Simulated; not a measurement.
# P4Cu2Y2, a composed functional: a self-consistent calculation at fixed positions

Program: an electronic-structure code (development build), plane waves with its own PAW datasets. The cell is strained, with displaced atoms. It was generated, and needn't be a real material.

## Input

Lengths are in Å, energies in eV and positions fractional. Keys for the starting density, mixing and convergence are left out.

```yaml
crystal:
  lattice:
    - [2.591567, 2.735743, -0.082137]
    - [2.662241, -2.805662, 0.017705]
    - [0.118069, 0.181003, -9.957984]
  atoms:
    - { symbol: P, position: [0.235604, 0.267461, 0.011957] }
    - { symbol: P, position: [0.79368, 0.758458, 0.998912] }
    - { symbol: Cu, position: [0.249303, 0.232856, 0.494945] }
    - { symbol: Cu, position: [0.762818, 0.739194, 0.497544] }
    - { symbol: "Y", position: [0.247735, 0.728858, 0.770165] }
    - { symbol: "Y", position: [0.771402, 0.25103, 0.2198] }
    - { symbol: P, position: [0.256123, 0.778438, 0.334637] }
    - { symbol: P, position: [0.734819, 0.261739, 0.654509] }
kpoints:
  mp_grid: { grid: [5, 5, 2], shift: [0.5, 0.5, 0.5] }
magnetization:
  spin_polarized: false
scf:
  occupations: { method: gaussian, width: 0.0379 }
  lower_state_search: "off"
hamiltonian:
  pseudopotentials: { kind: paw }
  xc: { exchange: r2scan, correlation: pbesol }
basis:
  ecutwfc: 500
```

## Result

- Free energy: -24059.1074 eV per cell, -3007.3884 eV per atom (its zero depends on the PAW datasets)
- Energy extrapolated to zero smearing: -24059.1061 eV per cell
- Valence electrons: 80
- k-points at the start of the run: 25
- Spin: not polarised

Electrons near each atom are the smooth valence density's integral over a sphere (radii in Å: P 1.39, Cu 1.40, Y 1.40). The spheres may overlap, only waves up to 11 Å⁻¹ are summed, and the values aren't ionic charges.

| Atom | Electrons |
|---|---|
| P 1 | 4.49 |
| P 2 | 4.46 |
| Cu 3 | 18.69 |
| Cu 4 | 18.68 |
| Y 5 | 8.80 |
| Y 6 | 8.87 |
| P 7 | 4.71 |
| P 8 | 4.74 |

Long-wave Fourier components of the smooth valence density, as its integral over the cell times exp(-iG·r), in electrons:

| h k l | d, Å | Re | Im |
|---|---|---|---|
| 0 0 1 | 9.951 | -29.6 | -1.27 |
| 0 0 2 | 4.975 | 22.8 | -0.04 |
| 0 1 0 | 3.862 | -0.16 | -0.07 |
| 1 0 0 | 3.760 | 2.91 | -0.18 |
| 0 1 -1 | 3.609 | 7.53 | 1.09 |
| 0 1 1 | 3.592 | -9.50 | -1.69 |
| 1 0 1 | 3.568 | 7.42 | -0.68 |
| 1 0 -1 | 3.469 | -7.48 | 1.10 |
| 0 0 3 | 3.317 | -27.2 | -2.61 |
| 1 0 2 | 3.063 | 8.23 | 0.29 |
| 0 1 -2 | 3.062 | 7.68 | -0.64 |
| 0 1 2 | 3.040 | -5.39 | 0.11 |
| 1 0 -2 | 2.940 | -5.22 | 0.49 |
| 1 -1 0 | 2.769 | 18.4 | -2.90 |

This state isn't known to be the ground state.
